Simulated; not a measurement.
# Os4Se8, PBE: a self-consistent calculation at fixed positions

Program: an electronic-structure code (development build), plane waves with its own PAW datasets. The cell is a slab in vacuum. It was generated, and needn't be a real material.

## Input

Lengths are in Å, energies in eV and positions fractional. Keys for the starting density, mixing and convergence are left out.

```yaml
crystal:
  lattice:
    - [5.912798, 0.0, 0.0]
    - [0.248386, -8.373101, 0.0]
    - [0.0, 0.0, 22.32610942]
  atoms:
    - { symbol: Os, position: [0.021873, 0.456814, 0.57083113] }
    - { symbol: Os, position: [0.973831, 0.927841, 0.57336485] }
    - { symbol: Os, position: [0.489402, 0.158256, 0.48488587] }
    - { symbol: Os, position: [0.504845, 0.675413, 0.47800304] }
    - { symbol: Se, position: [0.348584, 0.920877, 0.52104773] }
    - { symbol: Se, position: [0.619874, 0.580275, 0.5741413] }
    - { symbol: Se, position: [0.13857, 0.560939, 0.47408849] }
    - { symbol: Se, position: [0.848858, 0.187125, 0.52882243] }
    - { symbol: Se, position: [0.624244, 0.441566, 0.4483777] }
    - { symbol: Se, position: [0.384038, 0.299618, 0.57596476] }
    - { symbol: Se, position: [0.8452, 0.819683, 0.48073015] }
    - { symbol: Se, position: [0.150598, 0.180789, 0.42403525] }
kpoints:
  mp_grid: { grid: [3, 2, 1], shift: [0.5, 0.5, 0.0] }
magnetization:
  spin_polarized: false
scf:
  occupations: { method: fermi_dirac }
hamiltonian:
  pseudopotentials: { kind: paw }
  xc: pbe
basis:
  ecutwfc: 420
```

## Result

- Free energy: -89281.0991 eV per cell, -7440.0916 eV per atom (its zero depends on the PAW datasets)
- Energy extrapolated to zero smearing: -89280.9335 eV per cell
- Valence electrons: 192
- k-points at the start of the run: 3
- Spin: not polarised

Electrons near each atom are the smooth valence density's integral over a sphere (radii in Å: Os 1.40, Se 1.40). The spheres may overlap, only waves up to 11 Å⁻¹ are summed, and the values aren't ionic charges.

| Atom | Electrons |
|---|---|
| Os 1 | 14.67 |
| Os 2 | 14.67 |
| Os 3 | 15.01 |
| Os 4 | 15.34 |
| Se 5 | 15.31 |
| Se 6 | 15.05 |
| Se 7 | 15.09 |
| Se 8 | 15.16 |
| Se 9 | 15.31 |
| Se 10 | 15.05 |
| Se 11 | 15.17 |
| Se 12 | 14.86 |

Long-wave Fourier components of the smooth valence density, as the integral over the cell of the density times exp(-iG·r), in electrons:

| h k l | d, Å | Re | Im |
|---|---|---|---|
| 0 0 1 | 22.326 | -180 | 12.6 |
| 0 0 2 | 11.163 | 147 | -20.9 |
| 0 1 0 | 8.373 | -13.7 | -10.3 |
| 0 1 1 | 7.840 | 10.6 | 5.72 |
| 0 1 -1 | 7.840 | 12.8 | 10.3 |
| 0 0 3 | 7.442 | -102 | 21.9 |
| 0 1 2 | 6.698 | -4.88 | 1.03 |
| 0 1 -2 | 6.698 | -7.46 | -4.44 |
| 1 0 0 | 5.910 | -5.85 | -0.65 |
| 1 0 1 | 5.713 | 3.45 | 2.44 |
| 1 0 -1 | 5.713 | 9.82 | -2.60 |
| 0 0 4 | 5.582 | 54.2 | -15.4 |
| 0 1 3 | 5.562 | -1.35 | -6.95 |
| 0 1 -3 | 5.562 | -1.70 | -6.53 |

This state isn't known to be the ground state.
